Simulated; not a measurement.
# LuSi2Ru2, a composed functional: a self-consistent calculation at fixed positions

Program: an electronic-structure code (development build), plane waves with its own PAW datasets. The cell matches entry 1538190 of the Crystallography Open Database, at 0.991 times its volume per atom.

## Input

Lengths are in Å, energies in eV and positions fractional. Keys for the starting density, mixing and convergence are left out.

```yaml
crystal:
  lattice:
    - [0.0, 4.123694, 0.0]
    - [4.123694, 0.0, 0.0]
    - [2.061847, 2.061847, -4.694781]
  atoms:
    - { symbol: Lu, position: [0.0, 0.0, 0.0] }
    - { symbol: Si, position: [0.378, 0.378, 0.244] }
    - { symbol: Si, position: [0.622, 0.622, 0.756] }
    - { symbol: Ru, position: [0.75, 0.25, 0.5] }
    - { symbol: Ru, position: [0.25, 0.75, 0.5] }
kpoints:
  mp_grid: { grid: [5, 5, 4], shift: [0.0, 0.0, 0.5] }
magnetization:
  spin_polarized: false
scf:
  occupations: { method: fermi_dirac }
  lower_state_search: "off"
hamiltonian:
  pseudopotentials: { kind: paw }
  xc: { exchange: { b88: 0.77, rpw86: 0.23 }, correlation: vwn5 }
basis:
  ecutwfc: 420
```

## Result

- Free energy: -28073.8389 eV per cell, -5614.7678 eV per atom (its zero depends on the PAW datasets)
- Energy extrapolated to zero smearing: -28073.7990 eV per cell
- Valence electrons: 65
- k-points at the start of the run: 30
- Spin: not polarised

Electrons near each atom are the smooth valence density's integral over a sphere (radii in Å: Lu 1.40, Si 1.40, Ru 1.40). The spheres may overlap, only waves up to 11 Å⁻¹ are summed, and the values aren't ionic charges.

| Atom | Electrons |
|---|---|
| Lu 1 | 22.86 |
| Si 2 | 4.13 |
| Si 3 | 4.13 |
| Ru 4 | 15.55 |
| Ru 5 | 15.55 |

Long-wave Fourier components of the smooth valence density, as its integral over the cell times exp(-iG·r), in electrons:

| h k l | d, Å | Re | Im |
|---|---|---|---|
| 0 0 1 | 4.695 | -4.84 | 0.00 |
| 0 1 0 | 3.776 | 16.6 | 0.00 |
| 0 1 1 | 3.776 | 16.6 | 0.00 |
| 1 0 0 | 3.776 | 16.6 | 0.00 |
| 1 0 1 | 3.776 | 16.6 | 0.00 |
| 1 1 1 | 2.916 | 0.04 | 0.00 |
| 1 -1 0 | 2.916 | 0.03 | 0.00 |
| 0 1 2 | 2.493 | 16.0 | 0.00 |
| 0 1 -1 | 2.493 | 16.0 | 0.00 |
| 1 0 2 | 2.493 | 16.0 | 0.00 |
| 1 0 -1 | 2.493 | 16.0 | 0.00 |
| 1 1 0 | 2.477 | 31.0 | 0.00 |
| 1 1 2 | 2.477 | 31.0 | 0.00 |
| 1 -1 1 | 2.477 | 31.0 | 0.00 |

This state isn't known to be the ground state.
